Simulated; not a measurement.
# Cd2Zn2As2, PBEsol: a self-consistent calculation at fixed positions

Program: an electronic-structure code (development build), plane waves with its own PAW datasets. The cell is disordered. It was generated, and needn't be a real material.

## Input

Lengths are in Å, energies in eV and positions fractional. Keys for the starting density, mixing and convergence are left out.

```yaml
crystal:
  lattice:
    - [5.073292, 0.671073, 0.898326]
    - [0.402079, 5.349494, 0.17384]
    - [0.131998, -1.155186, 5.47331]
  atoms:
    - { symbol: Cd, position: [0.553536, 0.854723, 0.961358] }
    - { symbol: Cd, position: [0.020717, 0.115138, 0.828229] }
    - { symbol: Zn, position: [0.798327, 0.887231, 0.406656] }
    - { symbol: Zn, position: [0.382125, 0.61603, 0.385082] }
    - { symbol: As, position: [0.483964, 0.338032, 0.753542] }
    - { symbol: As, position: [0.971879, 0.344994, 0.362606] }
kpoints:
  mp_grid: { grid: [4, 4, 4], shift: [0.5, 0.0, 0.5] }
magnetization:
  spin_polarized: false
scf:
  occupations: { method: fermi_dirac }
  lower_state_search: "off"
hamiltonian:
  pseudopotentials: { kind: paw }
  xc: pbesol
basis:
  ecutwfc: 420
```

## Result

- Free energy: -32553.9480 eV per cell, -5425.6580 eV per atom (its zero depends on the PAW datasets)
- Energy extrapolated to zero smearing: -32553.8976 eV per cell
- Valence electrons: 94
- k-points at the start of the run: 32
- Spin: not polarised

Electrons near each atom are the smooth valence density's integral over a sphere (radii in Å: Cd 1.40, Zn 1.40, As 1.40). The spheres may overlap, only waves up to 11 Å⁻¹ are summed, and the values aren't ionic charges.

| Atom | Electrons |
|---|---|
| Cd 1 | 18.64 |
| Cd 2 | 18.64 |
| Zn 3 | 11.00 |
| Zn 4 | 10.93 |
| As 5 | 13.76 |
| As 6 | 13.72 |

Long-wave Fourier components of the smooth valence density, as its integral over the cell times exp(-iG·r), in electrons:

| h k l | d, Å | Re | Im |
|---|---|---|---|
| 0 0 1 | 5.390 | 0.26 | 9.82 |
| 0 1 0 | 5.129 | 9.54 | -5.63 |
| 1 0 0 | 4.971 | -3.85 | 7.23 |
| 0 1 -1 | 4.191 | 1.90 | -9.12 |
| 1 0 1 | 4.106 | -7.85 | -7.25 |
| 1 1 0 | 4.102 | 3.31 | -11.8 |
| 0 1 1 | 3.372 | 32.0 | 14.1 |
| 1 0 -1 | 3.324 | -14.5 | 6.40 |
| 1 1 1 | 3.266 | -8.93 | -3.51 |
| 1 1 -1 | 3.263 | -6.85 | -22.2 |
| 1 -1 0 | 3.202 | 14.5 | 33.5 |
| 1 -1 1 | 3.148 | 11.2 | 17.4 |
| 0 0 2 | 2.695 | -2.50 | 40.8 |
| 0 1 -2 | 2.629 | 8.43 | 18.9 |

This state isn't known to be the ground state.
